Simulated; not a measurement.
# BaWO4, PBE: a self-consistent calculation at fixed positions

Program: an electronic-structure code (development build), plane waves with its own PAW datasets. The system is an isolated atom, molecule or cluster in a periodic box.

## Input

Lengths are in Å, energies in eV and positions fractional. Keys for the starting density, mixing and convergence are left out.

```yaml
crystal:
  lattice:
    - [18.687003, 0.0, 0.0]
    - [0.0, 18.687003, 0.0]
    - [0.0, 0.0, 18.687003]
  atoms:
    - { symbol: Ba, position: [0.5, 0.5, 0.5] }
    - { symbol: W, position: [0.608987328, 0.608987328, 0.608987328] }
    - { symbol: O, position: [0.608987328, 0.508718986, 0.608987328] }
    - { symbol: O, position: [0.608987328, 0.608987328, 0.508718986] }
    - { symbol: O, position: [0.508718986, 0.608987328, 0.608987328] }
    - { symbol: O, position: [0.608987328, 0.70925567, 0.608987328] }
kpoints:
  mp_grid: { grid: [1, 1, 1], shift: [0.0, 0.0, 0.0] }
magnetization:
  spin_polarized: false
scf:
  occupations: { method: fermi_dirac, width: 0.0914 }
  lower_state_search: "off"
hamiltonian:
  pseudopotentials: { kind: paw }
  xc: pbe
basis:
  ecutwfc: 420
```

## Result

- Free energy: -18601.3264 eV per cell, -3100.2211 eV per atom (its zero depends on the PAW datasets)
- Energy extrapolated to zero smearing: -18601.3248 eV per cell
- Valence electrons: 48
- k-points at the start of the run: 1
- Spin: not polarised

Electrons near each atom are the smooth valence density's integral over a sphere (radii in Å: Ba 1.40, W 1.40, O 0.95). The spheres may overlap, only waves up to 11 Å⁻¹ are summed, and the values aren't ionic charges.

| Atom | Electrons |
|---|---|
| Ba 1 | 7.28 |
| W 2 | 13.23 |
| O 3 | 5.63 |
| O 4 | 5.59 |
| O 5 | 5.59 |
| O 6 | 5.56 |

Long-wave Fourier components of the smooth valence density, as its integral over the cell times exp(-iG·r), in electrons:

| h k l | d, Å | Re | Im |
|---|---|---|---|
| 0 0 1 | 18.687 | -40.0 | 20.8 |
| 0 1 0 | 18.687 | -36.6 | 22.9 |
| 1 0 0 | 18.687 | -40.0 | 20.8 |
| 0 1 1 | 13.214 | 19.0 | -33.1 |
| 0 1 -1 | 13.214 | 42.8 | -3.72 |
| 1 0 1 | 13.214 | 22.9 | -33.6 |
| 1 0 -1 | 13.214 | 44.1 | 0.00 |
| 1 1 0 | 13.214 | 19.0 | -33.1 |
| 1 -1 0 | 13.214 | 42.8 | 3.72 |
| 1 1 1 | 10.789 | 0.42 | 32.7 |
| 1 1 -1 | 10.789 | -33.6 | 20.7 |
| 1 -1 1 | 10.789 | -38.3 | 15.0 |
| 1 -1 -1 | 10.789 | -33.6 | -20.7 |
| 0 0 2 | 9.344 | 20.4 | -31.1 |

This state isn't known to be the ground state.
